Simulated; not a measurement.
# PTm, a composed functional: a self-consistent calculation at fixed positions

Program: an electronic-structure code (development build), plane waves with its own PAW datasets. The cell is a known structure type with other elements put in, at an estimated volume. It was generated, and needn't be a real material.

## Input

Lengths are in Å, energies in eV and positions fractional. Keys for the starting density, mixing and convergence are left out.

```yaml
crystal:
  lattice:
    - [0.0, 2.752965, 2.752965]
    - [2.752965, 0.0, 2.752965]
    - [2.752965, 2.752965, 0.0]
  atoms:
    - { symbol: P, position: [0.5, 0.5, 0.5] }
    - { symbol: Tm, position: [0.0, 0.0, 0.0] }
kpoints:
  mp_grid: { grid: [3, 3, 3], shift: [0, 0, 0] }
magnetization:
  spin_polarized: false
scf:
  occupations: { method: fermi_dirac, width: 0.0103 }
hamiltonian:
  pseudopotentials: { kind: paw }
  xc:
    exchange: hjs_pbesol
    correlation: pbesol
    exx: { coeff: 0.221, omega: 0.274 }
basis:
  ecutwfc: 420
```

## Result

The hybrid ran on the mesh above. Its free energy and density were then corrected to a 6×6×6 mesh, by adding the change that a PBEsol run showed between the two meshes.

- Free energy: -13566.8890 eV per cell, -6783.4445 eV per atom (its zero depends on the PAW datasets)
- Valence electrons: 28
- Spin: not polarised

Electrons near each atom are the smooth valence density's integral over a sphere (radii in Å: P 1.39, Tm 1.40). The spheres may overlap, only waves up to 11 Å⁻¹ are summed, and the values aren't ionic charges.

| Atom | Electrons |
|---|---|
| P 1 | 4.69 |
| Tm 2 | 20.86 |

Long-wave Fourier components of the smooth valence density, as its integral over the cell times exp(-iG·r), in electrons:

| h k l | d, Å | Re | Im |
|---|---|---|---|
| 0 0 1 | 3.179 | 14.1 | 0.00 |
| 0 1 0 | 3.179 | 14.1 | 0.00 |
| 1 0 0 | 3.179 | 14.1 | 0.00 |
| 1 1 1 | 3.179 | 14.1 | 0.00 |
| 0 1 1 | 2.753 | 16.3 | 0.00 |
| 1 0 1 | 2.753 | 16.3 | 0.00 |
| 1 1 0 | 2.753 | 16.3 | 0.00 |
| 0 1 -1 | 1.947 | 11.4 | 0.00 |
| 1 0 -1 | 1.947 | 11.4 | 0.00 |
| 1 1 2 | 1.947 | 11.4 | 0.00 |
| 1 -1 0 | 1.947 | 11.4 | 0.00 |
| 1 2 1 | 1.947 | 11.4 | 0.00 |
| 2 1 1 | 1.947 | 11.4 | 0.00 |
| 0 1 2 | 1.660 | 9.49 | 0.00 |

A later search on this cell and these settings reached a state 253 meV per atom lower, so the state above isn't the ground state.
